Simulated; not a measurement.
# Au4Tm2In2, r2SCAN: a self-consistent calculation at fixed positions

Program: an electronic-structure code (development build), plane waves with its own PAW datasets. The cell is a slab in vacuum. It was generated, and needn't be a real material.

## Input

Lengths are in Å, energies in eV and positions fractional. Keys for the starting density, mixing and convergence are left out.

```yaml
crystal:
  lattice:
    - [4.972127, 0.0, 0.0]
    - [-2.486029, -8.24525, 0.0]
    - [0.0, 0.0, 12.802793]
  atoms:
    - { symbol: Au, position: [0.808911, 0.269969, 0.320613] }
    - { symbol: Au, position: [0.610769, 0.744816, 0.21375] }
    - { symbol: Au, position: [0.905965, 0.413057, 0.122285] }
    - { symbol: Au, position: [0.183192, 0.000221, 0.266122] }
    - { symbol: Tm, position: [0.816886, 0.112455, 0.13412] }
    - { symbol: Tm, position: [0.017633, 0.632502, 0.327959] }
    - { symbol: In, position: [0.09992, 0.8603, 0.070733] }
    - { symbol: In, position: [0.415724, 0.351182, 0.238058] }
kpoints:
  mp_grid: { grid: [4, 3, 1], shift: [0.0, 0.0, 0.0] }
magnetization:
  spin_polarized: false
scf:
  occupations: { method: fermi_dirac }
  lower_state_search: standard
hamiltonian:
  pseudopotentials: { kind: paw }
  xc: r2scan
basis:
  ecutwfc: 500
```

## Result

- Free energy: -89720.5791 eV per cell, -11215.0724 eV per atom (its zero depends on the PAW datasets)
- Energy extrapolated to zero smearing: -89720.2338 eV per cell
- Valence electrons: 148
- k-points at the start of the run: 7
- Spin: not polarised

Electrons near each atom are the smooth valence density's integral over a sphere (radii in Å: Au 1.40, Tm 1.40, In 1.40). The spheres may overlap, only waves up to 11 Å⁻¹ are summed, and the values aren't ionic charges.

| Atom | Electrons |
|---|---|
| Au 1 | 17.96 |
| Au 2 | 17.80 |
| Au 3 | 17.96 |
| Au 4 | 17.83 |
| Tm 5 | 21.03 |
| Tm 6 | 20.81 |
| In 7 | 11.37 |
| In 8 | 11.50 |

Long-wave Fourier components of the smooth valence density, as the integral over the cell of the density times exp(-iG·r), in electrons:

| h k l | d, Å | Re | Im |
|---|---|---|---|
| 0 0 1 | 12.803 | 24.4 | -120 |
| 0 1 0 | 8.245 | 2.23 | -7.72 |
| 0 1 1 | 6.932 | 4.77 | -4.29 |
| 0 1 -1 | 6.932 | 18.4 | -3.77 |
| 0 0 2 | 6.401 | -60.2 | -21.7 |
| 0 1 2 | 5.056 | -7.02 | -12.5 |
| 0 1 -2 | 5.056 | 10.3 | 16.4 |
| 1 0 0 | 4.761 | 39.1 | 23.3 |
| 1 -1 0 | 4.760 | -23.5 | -7.81 |
| 1 0 1 | 4.462 | 24.3 | -15.3 |
| 1 0 -1 | 4.462 | -11.5 | 35.9 |
| 1 -1 1 | 4.462 | -3.95 | 25.3 |
| 1 -1 -1 | 4.462 | 6.84 | -4.37 |
| 0 0 3 | 4.268 | 2.97 | 9.66 |

This state isn't known to be the ground state. Spin polarisation was switched off, and a magnetic state may lie much lower.
